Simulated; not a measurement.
# Cu2Ga2Se4, a composed functional: a self-consistent calculation at fixed positions

Program: an electronic-structure code (development build), plane waves with its own PAW datasets. The cell is disordered. It was generated, and needn't be a real material.

## Input

Lengths are in Å, energies in eV and positions fractional. Keys for the starting density, mixing and convergence are left out.

```yaml
crystal:
  lattice:
    - [5.765064, 0.773722, -0.661418]
    - [-0.038972, 5.804354, -0.32844]
    - [-0.926366, 0.566867, 5.334887]
  atoms:
    - { symbol: Cu, position: [0.669576, 0.097539, 0.378007] }
    - { symbol: Cu, position: [0.228013, 0.916737, 0.677333] }
    - { symbol: Ga, position: [0.384484, 0.447718, 0.573391] }
    - { symbol: Ga, position: [0.584004, 0.669744, 0.136493] }
    - { symbol: Se, position: [0.817966, 0.650328, 0.687865] }
    - { symbol: Se, position: [0.243233, 0.338103, 0.014869] }
    - { symbol: Se, position: [0.109294, 0.778306, 0.163238] }
    - { symbol: Se, position: [0.691907, 0.067579, 0.886243] }
kpoints:
  mp_grid: { grid: [3, 3, 4], shift: [0.5, 0.0, 0.5] }
magnetization:
  spin_polarized: false
scf:
  occupations: { method: gaussian, width: 0.2391 }
  lower_state_search: "off"
hamiltonian:
  pseudopotentials: { kind: paw }
  xc: { exchange: slater, correlation: pbe }
basis:
  ecutwfc: 420
```

## Result

- Free energy: -41768.9930 eV per cell, -5221.1241 eV per atom (its zero depends on the PAW datasets)
- Energy extrapolated to zero smearing: -41768.9098 eV per cell
- Valence electrons: 128
- k-points at the start of the run: 18
- Spin: not polarised

Electrons near each atom are the smooth valence density's integral over a sphere (radii in Å: Cu 1.40, Ga 1.40, Se 1.40). The spheres may overlap, only waves up to 11 Å⁻¹ are summed, and the values aren't ionic charges.

| Atom | Electrons |
|---|---|
| Cu 1 | 18.08 |
| Cu 2 | 18.01 |
| Ga 3 | 11.68 |
| Ga 4 | 11.68 |
| Se 5 | 14.72 |
| Se 6 | 14.72 |
| Se 7 | 14.73 |
| Se 8 | 14.76 |

Long-wave Fourier components of the smooth valence density, as its integral over the cell times exp(-iG·r), in electrons:

| h k l | d, Å | Re | Im |
|---|---|---|---|
| 0 1 0 | 5.740 | 12.6 | 12.6 |
| 1 0 0 | 5.582 | -12.1 | -0.87 |
| 0 0 1 | 5.230 | 3.42 | 8.71 |
| 1 0 -1 | 4.476 | 1.46 | -10.3 |
| 1 1 0 | 4.341 | 3.44 | 27.1 |
| 0 1 1 | 4.048 | -5.97 | 2.13 |
| 1 -1 0 | 3.731 | -0.82 | -4.58 |
| 0 1 -1 | 3.706 | -2.28 | -2.17 |
| 1 1 -1 | 3.610 | -22.7 | 7.29 |
| 1 -1 -1 | 3.456 | -7.21 | 6.74 |
| 1 0 1 | 3.382 | 10.6 | -1.22 |
| 1 1 1 | 3.124 | 1.60 | -6.99 |
| 0 2 0 | 2.870 | 3.28 | -7.92 |
| 2 0 -1 | 2.801 | 26.5 | 5.17 |

This state isn't known to be the ground state.
